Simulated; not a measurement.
# RhAg2Ge2, r2SCAN +U: a self-consistent calculation at fixed positions

Program: an electronic-structure code (development build), plane waves with its own PAW datasets. The cell is a known structure type with other elements put in, at an estimated volume. It was generated, and needn't be a real material.

## Input

Lengths are in Å, energies in eV and positions fractional. Keys for the starting density, mixing and convergence are left out.

```yaml
crystal:
  lattice:
    - [0.0, 4.262324, 0.0]
    - [4.262324, 0.0, 0.0]
    - [2.131162, 2.131162, -5.028833]
  atoms:
    - { symbol: Rh, position: [0.0, 0.0, 0.0] }
    - { symbol: Ag, position: [0.75, 0.25, 0.5] }
    - { symbol: Ag, position: [0.25, 0.75, 0.5] }
    - { symbol: Ge, position: [0.376, 0.376, 0.248] }
    - { symbol: Ge, position: [0.624, 0.624, 0.752] }
kpoints:
  mp_grid: { grid: [5, 5, 4], shift: [0.0, 0.0, 0.0] }
magnetization:
  spin_polarized: false
scf:
  occupations: { method: fermi_dirac }
  lower_state_search: "off"
hamiltonian:
  pseudopotentials: { kind: paw }
  xc: r2scan
  hubbard:
    projectors: all-electron-ortho-atomic
    sites: [{ species: Rh, l: d, u_eff: 3.26 }]
basis:
  ecutwfc: 500
```

## Result

- Free energy: -30223.9059 eV per cell, -6044.7812 eV per atom (its zero depends on the PAW datasets)
- Energy extrapolated to zero smearing: -30223.8677 eV per cell
- Valence electrons: 83
- k-points at the start of the run: 33
- Spin: not polarised

Electrons near each atom are the smooth valence density's integral over a sphere (radii in Å: Rh 1.40, Ag 1.40, Ge 1.40). The spheres may overlap, only waves up to 11 Å⁻¹ are summed, and the values aren't ionic charges.

| Atom | Electrons |
|---|---|
| Rh 1 | 15.91 |
| Ag 2 | 18.38 |
| Ag 3 | 18.38 |
| Ge 4 | 13.15 |
| Ge 5 | 13.15 |

Eigenvalues of the Hubbard occupation matrices (for one spin):

- Rh 1 4d: 0.82 0.82 0.82 0.95 0.96

Long-wave Fourier components of the smooth valence density, as its integral over the cell times exp(-iG·r), in electrons:

| h k l | d, Å | Re | Im |
|---|---|---|---|
| 0 0 1 | 5.029 | -17.7 | 0.00 |
| 0 1 0 | 3.925 | -2.70 | 0.00 |
| 0 1 1 | 3.925 | -2.70 | 0.00 |
| 1 0 0 | 3.925 | -2.70 | 0.00 |
| 1 0 1 | 3.925 | -2.70 | 0.00 |
| 1 1 1 | 3.014 | 4.88 | 0.00 |
| 1 -1 0 | 3.014 | 4.88 | 0.00 |
| 0 1 2 | 2.635 | 21.9 | 0.00 |
| 0 1 -1 | 2.635 | 21.9 | 0.00 |
| 1 0 2 | 2.635 | 21.9 | 0.00 |
| 1 0 -1 | 2.635 | 21.9 | 0.00 |
| 1 1 0 | 2.585 | 31.9 | 0.00 |
| 1 1 2 | 2.585 | 31.9 | 0.00 |
| 1 -1 1 | 2.585 | 31.9 | 0.00 |

This state isn't known to be the ground state.
